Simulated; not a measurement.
# In2Ag2Se4, r2SCAN: a self-consistent calculation at fixed positions

Program: an electronic-structure code (development build), plane waves with its own PAW datasets. The cell matches entry 1542210 of the Crystallography Open Database, at 1.042 times its volume per atom.

## Input

Lengths are in Å, energies in eV and positions fractional. Keys for the starting density, mixing and convergence are left out.

```yaml
crystal:
  lattice:
    - [0.0, 6.173494, 0.0]
    - [6.173494, 0.0, 0.0]
    - [3.086747, 3.086747, -5.914998]
  atoms:
    - { symbol: In, position: [0.5, 0.5, 0.0] }
    - { symbol: In, position: [0.25, 0.75, 0.5] }
    - { symbol: Ag, position: [0.0, 0.0, 0.0] }
    - { symbol: Ag, position: [0.75, 0.25, 0.5] }
    - { symbol: Se, position: [0.375, 0.375, 0.75] }
    - { symbol: Se, position: [0.625, 0.125, 0.25] }
    - { symbol: Se, position: [0.875, 0.875, 0.75] }
    - { symbol: Se, position: [0.125, 0.625, 0.25] }
kpoints:
  mp_grid: { grid: [4, 4, 3], shift: [0.5, 0.5, 0.0] }
magnetization:
  spin_polarized: false
scf:
  occupations: { method: fermi_dirac }
  lower_state_search: "off"
hamiltonian:
  pseudopotentials: { kind: paw }
  xc: r2scan
basis:
  ecutwfc: 500
```

## Result

- Free energy: -48348.2936 eV per cell, -6043.5367 eV per atom (its zero depends on the PAW datasets)
- Energy extrapolated to zero smearing: -48348.2932 eV per cell
- Valence electrons: 128
- k-points at the start of the run: 16
- Spin: not polarised

Electrons near each atom are the smooth valence density's integral over a sphere (radii in Å: In 1.40, Ag 1.40, Se 1.40). The spheres may overlap, only waves up to 11 Å⁻¹ are summed, and the values aren't ionic charges.

| Atom | Electrons |
|---|---|
| In 1 | 11.42 |
| In 2 | 11.42 |
| Ag 3 | 18.08 |
| Ag 4 | 18.08 |
| Se 5 | 15.08 |
| Se 6 | 15.08 |
| Se 7 | 15.08 |
| Se 8 | 15.08 |

Long-wave Fourier components of the smooth valence density, as its integral over the cell times exp(-iG·r), in electrons:

| h k l | d, Å | Re | Im |
|---|---|---|---|
| 0 1 0 | 5.473 | 6.00 | -6.00 |
| 0 1 1 | 5.473 | 6.00 | 6.00 |
| 1 0 0 | 5.473 | 6.00 | 6.00 |
| 1 0 1 | 5.473 | 6.00 | -6.00 |
| 1 1 0 | 3.512 | 44.9 | 47.8 |
| 1 1 2 | 3.512 | 44.9 | -47.8 |
| 1 -1 1 | 3.512 | 44.9 | 47.8 |
| 1 -1 -1 | 3.512 | 44.9 | -47.8 |
| 0 1 2 | 3.323 | 5.48 | -5.48 |
| 0 1 -1 | 3.323 | 5.48 | 5.48 |
| 1 0 2 | 3.323 | 5.48 | 5.48 |
| 1 0 -1 | 3.323 | 5.48 | -5.48 |
| 0 2 1 | 3.087 | -3.12 | 0.00 |
| 2 0 1 | 3.087 | -3.12 | 0.00 |

This state isn't known to be the ground state.
